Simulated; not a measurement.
# Fe2P4, r2SCAN: a self-consistent calculation at fixed positions

Program: an electronic-structure code (development build), plane waves with its own PAW datasets. The cell is a known structure type with other elements put in, then strained and with its atoms displaced. It was generated, and needn't be a real material.

## Input

Lengths are in Å, energies in eV and positions fractional. Keys for the starting density, mixing and convergence are left out.

```yaml
crystal:
  lattice:
    - [5.304822, -0.063035, -0.059147]
    - [-0.071175, 5.661266, -0.207316]
    - [-0.032157, -0.099822, 2.750104]
  atoms:
    - { symbol: Fe, position: [0.984513, 0.976841, 0.1401] }
    - { symbol: Fe, position: [0.47366, 0.502008, 0.530067] }
    - { symbol: P, position: [0.189147, 0.33874, 0.951534] }
    - { symbol: P, position: [0.809874, 0.651349, 0.040251] }
    - { symbol: P, position: [0.644948, 0.151874, 0.462182] }
    - { symbol: P, position: [0.2873, 0.852543, 0.482085] }
kpoints:
  mp_grid: { grid: [4, 3, 7], shift: [0.5, 0.0, 0.5] }
magnetization:
  spin_polarized: false
scf:
  occupations: { method: gaussian, width: 0.0346 }
  lower_state_search: "off"
hamiltonian:
  pseudopotentials: { kind: paw }
  xc: r2scan
total_charge: -2
basis:
  ecutwfc: 500
```

## Result

- Free energy: -11982.3826 eV per cell, -1997.0638 eV per atom (its zero depends on the PAW datasets)
- Energy extrapolated to zero smearing: -11982.3816 eV per cell
- Valence electrons: 54
- k-points at the start of the run: 42
- Spin: not polarised

Electrons near each atom are the smooth valence density's integral over a sphere (radii in Å: Fe 1.40, P 1.39). The spheres may overlap, only waves up to 11 Å⁻¹ are summed, and the values aren't ionic charges.

| Atom | Electrons |
|---|---|
| Fe 1 | 17.01 |
| Fe 2 | 16.89 |
| P 3 | 5.00 |
| P 4 | 5.10 |
| P 5 | 4.96 |
| P 6 | 5.25 |

Long-wave Fourier components of the smooth valence density, as its integral over the cell times exp(-iG·r), in electrons:

| h k l | d, Å | Re | Im |
|---|---|---|---|
| 0 1 0 | 5.649 | 0.10 | 2.10 |
| 1 0 0 | 5.302 | -0.24 | -1.61 |
| 1 -1 0 | 3.917 | 23.8 | 0.38 |
| 1 1 0 | 3.817 | 22.7 | 5.48 |
| 0 2 0 | 2.824 | 19.7 | 2.97 |
| 0 0 1 | 2.744 | -3.86 | -6.89 |
| 2 0 0 | 2.651 | 17.3 | 4.86 |
| 0 1 -1 | 2.542 | 12.6 | 11.0 |
| 1 -2 0 | 2.520 | -3.72 | -4.29 |
| 1 2 0 | 2.467 | 2.75 | 2.90 |
| 1 0 -1 | 2.462 | 16.2 | 12.0 |
| 2 -1 0 | 2.424 | 2.95 | -2.79 |
| 1 0 1 | 2.413 | 19.1 | -6.94 |
| 0 1 1 | 2.400 | 15.4 | -8.90 |

This state isn't known to be the ground state.
